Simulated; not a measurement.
# Ni5Tb, PBE: a self-consistent calculation at fixed positions

Program: an electronic-structure code (development build), plane waves with its own PAW datasets. The cell is strained, with displaced atoms. It was generated, and needn't be a real material.

## Input

Lengths are in Å, energies in eV and positions fractional. Keys for the starting density, mixing and convergence are left out.

```yaml
crystal:
  lattice:
    - [5.023727, -0.030844, 0.047735]
    - [-2.538576, 4.434084, -0.074758]
    - [0.038683, -0.047621, 3.894076]
  atoms:
    - { symbol: Ni, position: [0.506427, 0.005324, 0.503454], spin: 2.0 }
    - { symbol: Ni, position: [0.501314, 0.491548, 0.505511], spin: -2.0 }
    - { symbol: Ni, position: [0.001497, 0.506521, 0.503678], spin: 2.0 }
    - { symbol: Ni, position: [0.324605, 0.666424, 0.002477], spin: -2.0 }
    - { symbol: Ni, position: [0.67344, 0.335565, 0.01104], spin: 2.0 }
    - { symbol: Tb, position: [0.003866, 0.002971, 0.989502], spin: -6.0 }
kpoints:
  mp_grid: { grid: [4, 4, 5], shift: [0.0, 0.5, 0.5] }
magnetization:
  spin_polarized: true
scf:
  occupations: { method: cold, width: 0.2481 }
hamiltonian:
  pseudopotentials: { kind: paw }
  xc: pbe
basis:
  ecutwfc: 420
```

## Result

- Free energy: -39143.9652 eV per cell, -6523.9942 eV per atom (its zero depends on the PAW datasets)
- Energy extrapolated to zero smearing: -39143.9726 eV per cell
- Valence electrons: 109
- k-points at the start of the run: 40
- Spin: collinear
- Total spin moment of the cell: about -7.8 μB

Electrons near each atom are the smooth valence density's integral over a sphere (radii in Å: Ni 1.38, Tb 1.40). The spheres may overlap, only waves up to 11 Å⁻¹ are summed, and the values aren't ionic charges. The spin moments are the program's own, from other spheres that don't overlap.

| Atom | Electrons | Spin moment, μB |
|---|---|---|
| Ni 1 | 17.80 | -0.43 |
| Ni 2 | 17.80 | -0.44 |
| Ni 3 | 17.83 | -0.43 |
| Ni 4 | 17.80 | -0.37 |
| Ni 5 | 17.84 | -0.38 |
| Tb 6 | 16.77 | -5.86 |

Long-wave Fourier components of the smooth valence density, as its integral over the cell times exp(-iG·r), in electrons:

| h k l | d, Å | Re | Im |
|---|---|---|---|
| 0 1 0 | 4.418 | -17.0 | -0.89 |
| 1 -1 0 | 4.389 | -17.9 | -1.64 |
| 1 0 0 | 4.344 | -15.4 | 0.17 |
| 0 0 1 | 3.893 | -1.42 | 0.82 |
| 0 1 -1 | 2.955 | 11.7 | -0.33 |
| 1 -1 1 | 2.954 | 9.84 | 2.17 |
| 1 0 1 | 2.906 | 13.0 | -0.08 |
| 1 0 -1 | 2.892 | 11.6 | -1.72 |
| 0 1 1 | 2.887 | 10.4 | 1.35 |
| 1 -1 -1 | 2.872 | 10.8 | -0.26 |
| 1 -2 0 | 2.554 | 22.4 | 2.59 |
| 1 1 0 | 2.527 | 22.2 | 1.67 |
| 2 -1 0 | 2.511 | 22.0 | 0.17 |
| 0 2 0 | 2.209 | 31.3 | -0.67 |

This state isn't known to be the ground state. An open f shell has many self-consistent states, and a run often ends in a higher one.
